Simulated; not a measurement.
# NaO3Fe2, r2SCAN with spin-orbit coupling: a self-consistent calculation at fixed positions

Program: an electronic-structure code (development build), plane waves with its own PAW datasets. The cell is strained, with displaced atoms. It was generated, and needn't be a real material.

## Input

Lengths are in Å, energies in eV and positions fractional. Keys for the starting density, mixing and convergence are left out.

```yaml
crystal:
  lattice:
    - [3.054728, 0.018352, -0.014341]
    - [-1.511471, 2.669735, 0.031138]
    - [-0.036608, 0.070646, 7.882495]
  atoms:
    - { symbol: Na, position: [0.028958, 0.020302, 0.501592] }
    - { symbol: O, position: [0.283265, 0.659267, 0.648737] }
    - { symbol: O, position: [0.647408, 0.347115, 0.335151] }
    - { symbol: O, position: [0.983991, 0.994806, 0.997225] }
    - { symbol: Fe, position: [0.320599, 0.663446, 0.16044], spin: 4, spin_axis: [-0.00464, 0.00896, 0.99995] }
    - { symbol: Fe, position: [0.712179, 0.358376, 0.83348], spin: 4, spin_axis: [-0.00464, 0.00896, 0.99995] }
kpoints:
  mp_grid: { grid: [7, 7, 3], shift: [0.5, 0.0, 0.5] }
magnetization:
  noncollinear: true
  spin_orbit: true
scf:
  occupations: { method: fermi_dirac }
hamiltonian:
  pseudopotentials: { kind: paw_fr }
  xc: r2scan
basis:
  ecutwfc: 500
```

## Result

- Free energy: -12163.0980 eV per cell, -2027.1830 eV per atom (its zero depends on the PAW datasets)
- Energy extrapolated to zero smearing: -12163.0655 eV per cell
- Valence electrons: 59
- k-points at the start of the run: 147
- Spin: spinor wavefunctions
- Total spin moment of the cell: about (0.0, 0.1, 9.0) μB

Electrons near each atom are the smooth valence density's integral over a sphere (radii in Å: Na 1.40, O 0.95, Fe 1.40). The spheres may overlap, only waves up to 11 Å⁻¹ are summed, and the values aren't ionic charges. The spin moments are the program's own, under a smooth weight round each atom that overlaps its neighbours', so an atom can show some of a neighbour's spin and they needn't add up to the total.

| Atom | Electrons | Spin moment (x, y, z), μB |
|---|---|---|
| Na 1 | 9.06 | 0.00, 0.00, 0.07 |
| O 2 | 5.61 | 0.00, 0.01, 0.54 |
| O 3 | 5.60 | 0.00, 0.01, 0.55 |
| O 4 | 5.71 | 0.00, 0.01, 0.66 |
| Fe 5 | 15.13 | -0.02, 0.03, 3.73 |
| Fe 6 | 15.15 | -0.02, 0.03, 3.68 |

Long-wave Fourier components of the smooth valence density, as its integral over the cell times exp(-iG·r), in electrons:

| h k l | d, Å | Re | Im |
|---|---|---|---|
| 0 0 1 | 7.881 | 6.27 | 0.16 |
| 0 0 2 | 3.941 | -3.36 | -0.83 |
| 0 1 0 | 2.678 | -6.24 | 0.25 |
| 1 0 0 | 2.667 | 0.06 | -0.75 |
| 1 -1 0 | 2.640 | -5.87 | -0.66 |
| 0 0 3 | 2.627 | -15.0 | 0.44 |
| 0 1 1 | 2.550 | 2.91 | 0.54 |
| 1 0 1 | 2.527 | -14.4 | 5.40 |
| 1 0 -1 | 2.526 | 6.44 | -0.87 |
| 0 1 -1 | 2.522 | -14.5 | 2.01 |
| 1 -1 -1 | 2.516 | -14.7 | 3.03 |
| 1 -1 1 | 2.490 | 2.57 | -0.33 |
| 0 1 2 | 2.234 | 34.3 | -0.62 |
| 1 -1 -2 | 2.211 | -3.03 | 0.01 |

This state isn't known to be the ground state.
